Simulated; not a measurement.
# Bi2P2O8, PBE: a self-consistent calculation at fixed positions

Program: an electronic-structure code (development build), plane waves with its own PAW datasets. The cell is strained, with displaced atoms. It was generated, and needn't be a real material.

## Input

Lengths are in Å, energies in eV and positions fractional. Keys for the starting density, mixing and convergence are left out.

```yaml
crystal:
  lattice:
    - [4.939871, 0.03272, 0.001048]
    - [0.047336, 7.042888, -0.073248]
    - [-0.522186, -0.052037, 4.584903]
  atoms:
    - { symbol: Bi, position: [0.134061, 0.010034, 0.176484] }
    - { symbol: Bi, position: [0.842538, 0.505752, 0.828782] }
    - { symbol: P, position: [0.31272, 0.488048, 0.317423] }
    - { symbol: P, position: [0.655807, 0.975838, 0.657994] }
    - { symbol: O, position: [0.242392, 0.335694, 0.155775] }
    - { symbol: O, position: [0.795226, 0.847952, 0.849862] }
    - { symbol: O, position: [0.095767, 0.653067, 0.262909] }
    - { symbol: O, position: [0.891855, 0.153743, 0.748776] }
    - { symbol: O, position: [0.614215, 0.554046, 0.257147] }
    - { symbol: O, position: [0.366586, 0.068026, 0.723249] }
    - { symbol: O, position: [0.300029, 0.440998, 0.617512] }
    - { symbol: O, position: [0.698172, 0.95154, 0.33593] }
kpoints:
  mp_grid: { grid: [4, 3, 4], shift: [0.0, 0.0, 0.5] }
magnetization:
  spin_polarized: false
scf:
  occupations: { method: fermi_dirac }
  lower_state_search: "off"
hamiltonian:
  pseudopotentials: { kind: paw }
  xc: pbe
basis:
  ecutwfc: 420
```

## Result

- Free energy: -30841.5695 eV per cell, -2570.1308 eV per atom (its zero depends on the PAW datasets)
- Energy extrapolated to zero smearing: -30841.5695 eV per cell
- Valence electrons: 88
- k-points at the start of the run: 24
- Spin: not polarised

Electrons near each atom are the smooth valence density's integral over a sphere (radii in Å: Bi 1.40, P 1.39, O 0.95). The spheres may overlap, only waves up to 11 Å⁻¹ are summed, and the values aren't ionic charges.

| Atom | Electrons |
|---|---|
| Bi 1 | 12.44 |
| Bi 2 | 12.41 |
| P 3 | 11.20 |
| P 4 | 9.51 |
| O 5 | 6.18 |
| O 6 | 6.08 |
| O 7 | 5.84 |
| O 8 | 5.72 |
| O 9 | 5.78 |
| O 10 | 5.74 |
| O 11 | 5.98 |
| O 12 | 5.87 |

Long-wave Fourier components of the smooth valence density, as its integral over the cell times exp(-iG·r), in electrons:

| h k l | d, Å | Re | Im |
|---|---|---|---|
| 0 1 0 | 7.041 | 0.18 | -1.19 |
| 1 0 0 | 4.908 | 9.94 | 0.31 |
| 0 0 1 | 4.584 | 4.87 | -1.57 |
| 1 1 0 | 4.047 | -9.00 | 1.39 |
| 1 -1 0 | 4.006 | 12.5 | -0.71 |
| 0 1 -1 | 3.879 | -6.17 | 0.93 |
| 0 1 1 | 3.805 | 6.88 | -0.24 |
| 1 0 -1 | 3.556 | 25.0 | 1.93 |
| 0 2 0 | 3.521 | 29.2 | -1.71 |
| 1 1 -1 | 3.206 | -4.67 | -0.46 |
| 1 0 1 | 3.176 | -5.69 | 2.45 |
| 1 -1 -1 | 3.144 | 3.70 | 0.41 |
| 1 -1 1 | 2.904 | 3.36 | -17.0 |
| 1 1 1 | 2.887 | 1.59 | -16.3 |

This state isn't known to be the ground state.
